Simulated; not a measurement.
# F6CdTi, r2SCAN +U: a self-consistent calculation at fixed positions

Program: an electronic-structure code (development build), plane waves with its own PAW datasets. The cell is strained, with displaced atoms. It was generated, and needn't be a real material. It carries a charge of -2 e.

## Input

Lengths are in Å, energies in eV and positions fractional. Keys for the starting density, mixing and convergence are left out.

```yaml
crystal:
  lattice:
    - [5.47274, -0.01754, 0.06687]
    - [-2.75156, 4.757406, -0.031309]
    - [-2.682423, 1.593815, 4.56125]
  atoms:
    - { symbol: F, position: [0.451815, 0.987219, 0.208711] }
    - { symbol: F, position: [0.00187, 0.218653, 0.180167] }
    - { symbol: F, position: [0.746457, 0.626884, 0.190721] }
    - { symbol: F, position: [0.613918, 0.049873, 0.786866] }
    - { symbol: F, position: [0.961811, 0.809003, 0.826242] }
    - { symbol: F, position: [0.217738, 0.36794, 0.8129] }
    - { symbol: Cd, position: [0.022405, 0.024111, 0.018646] }
    - { symbol: Ti, position: [0.514442, 0.501521, 0.487449] }
kpoints:
  mp_grid: { grid: [4, 4, 4], shift: [0.0, 0.5, 0.5] }
magnetization:
  spin_polarized: true
scf:
  occupations: { method: fermi_dirac }
hamiltonian:
  pseudopotentials: { kind: paw }
  xc: r2scan
  hubbard:
    projectors: all-electron-ortho-atomic
    sites: [{ species: Ti, l: d, u_eff: 4.7 }]
total_charge: -2
basis:
  ecutwfc: 500
```

## Result

- Free energy: -15616.2593 eV per cell, -1952.0324 eV per atom (its zero depends on the PAW datasets)
- Energy extrapolated to zero smearing: -15616.2593 eV per cell
- Valence electrons: 76
- k-points at the start of the run: 32
- Spin: collinear
- Total spin moment of the cell: about 2.0 μB

Electrons near each atom are the smooth valence density's integral over a sphere (radii in Å: F 0.96, Cd 1.40, Ti 1.40). The spheres may overlap, only waves up to 11 Å⁻¹ are summed, and the values aren't ionic charges. The spin moments are the program's own, from other spheres that don't overlap.

| Atom | Electrons | Spin moment, μB |
|---|---|---|
| F 1 | 6.76 | -0.01 |
| F 2 | 6.92 | 0.00 |
| F 3 | 6.82 | 0.00 |
| F 4 | 6.80 | 0.00 |
| F 5 | 6.91 | 0.00 |
| F 6 | 6.94 | -0.01 |
| Cd 7 | 21.08 | 0.00 |
| Ti 8 | 10.40 | 1.50 |

Eigenvalues of the Hubbard occupation matrices (spin up; spin down):

- Ti 8 3d: 0.03 0.06 0.09 1.00 1.00; 0.02 0.02 0.03 0.05 0.07

Long-wave Fourier components of the smooth valence density, as the integral over the cell of the density times exp(-iG·r), in electrons:

| h k l | d, Å | Re | Im |
|---|---|---|---|
| 0 0 1 | 4.593 | 20.9 | -2.80 |
| 1 0 0 | 4.503 | 9.97 | 2.43 |
| 0 1 0 | 4.488 | 14.5 | -4.28 |
| 1 -1 -1 | 4.465 | 12.1 | 2.89 |
| 1 -1 0 | 3.952 | 25.2 | 2.30 |
| 0 1 1 | 3.912 | 24.7 | -3.06 |
| 1 0 -1 | 3.858 | 22.7 | -2.98 |
| 1 0 1 | 2.814 | 26.0 | -0.69 |
| 0 1 -1 | 2.787 | 20.8 | -2.05 |
| 1 -1 -2 | 2.762 | 19.9 | -2.15 |
| 1 -2 -1 | 2.748 | 4.13 | -0.86 |
| 2 -1 -1 | 2.736 | 5.80 | -2.60 |
| 1 1 0 | 2.732 | 4.72 | -2.83 |
| 1 -1 1 | 2.406 | 5.24 | 0.46 |

This state isn't known to be the ground state.
